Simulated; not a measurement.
# COH4, a composed functional: a self-consistent calculation at fixed positions

Program: an electronic-structure code (development build), plane waves with its own PAW datasets. The system is an isolated atom, molecule or cluster in a periodic box.

## Input

Lengths are in Å, energies in eV and positions fractional. Keys for the starting density, mixing and convergence are left out.

```yaml
crystal:
  lattice:
    - [12.983035, 0.0, 0.0]
    - [0.0, 12.706896, 0.0]
    - [0.0, 0.0, 12.539314]
  atoms:
    - { symbol: C, position: [0.534571581, 0.499633387, 0.48872852] }
    - { symbol: O, position: [0.447029247, 0.426395135, 0.491450423] }
    - { symbol: H, position: [0.582673962, 0.479490124, 0.432093701] }
    - { symbol: H, position: [0.567814805, 0.514094343, 0.567906299] }
    - { symbol: H, position: [0.489796492, 0.573604865, 0.462455131] }
    - { symbol: H, position: [0.417326038, 0.439352174, 0.552402733] }
kpoints:
  mp_grid: { grid: [1, 1, 1], shift: [0.0, 0.0, 0.0] }
magnetization:
  spin_polarized: false
scf:
  occupations: { method: gaussian, width: 0.048 }
  lower_state_search: "off"
hamiltonian:
  pseudopotentials: { kind: paw }
  xc: { exchange: r2scan, correlation: pbe }
basis:
  ecutwfc: 500
```

## Result

- Free energy: -883.6702 eV per cell, -147.2784 eV per atom (its zero depends on the PAW datasets)
- Energy extrapolated to zero smearing: -883.6702 eV per cell
- Valence electrons: 14
- k-points at the start of the run: 1
- Spin: not polarised

Electrons near each atom are the smooth valence density's integral over a sphere (radii in Å: C 1.06, O 0.95, H 0.66). The spheres may overlap, only waves up to 11 Å⁻¹ are summed, and the values aren't ionic charges.

| Atom | Electrons |
|---|---|
| C 1 | 4.71 |
| O 2 | 6.06 |
| H 3 | 1.04 |
| H 4 | 0.88 |
| H 5 | 0.83 |
| H 6 | 1.36 |

Long-wave Fourier components of the smooth valence density, as its integral over the cell times exp(-iG·r), in electrons:

| h k l | d, Å | Re | Im |
|---|---|---|---|
| 1 0 0 | 12.983 | -12.9 | -0.80 |
| 0 1 0 | 12.707 | -12.8 | -2.70 |
| 0 0 1 | 12.539 | -13.4 | -0.61 |
| 1 1 0 | 9.081 | 10.8 | 3.01 |
| 1 -1 0 | 9.081 | 12.8 | -1.90 |
| 1 0 1 | 9.019 | 12.5 | 1.43 |
| 1 0 -1 | 9.019 | 12.4 | 0.26 |
| 0 1 1 | 8.925 | 12.2 | 3.20 |
| 0 1 -1 | 8.925 | 12.3 | 2.08 |
| 1 1 1 | 7.355 | -10.4 | -3.55 |
| 1 1 -1 | 7.355 | -10.4 | -2.46 |
| 1 -1 1 | 7.355 | -12.4 | 1.29 |
| 1 -1 -1 | 7.355 | -12.2 | 2.31 |
| 2 0 0 | 6.492 | 10.1 | 1.47 |

This state isn't known to be the ground state.
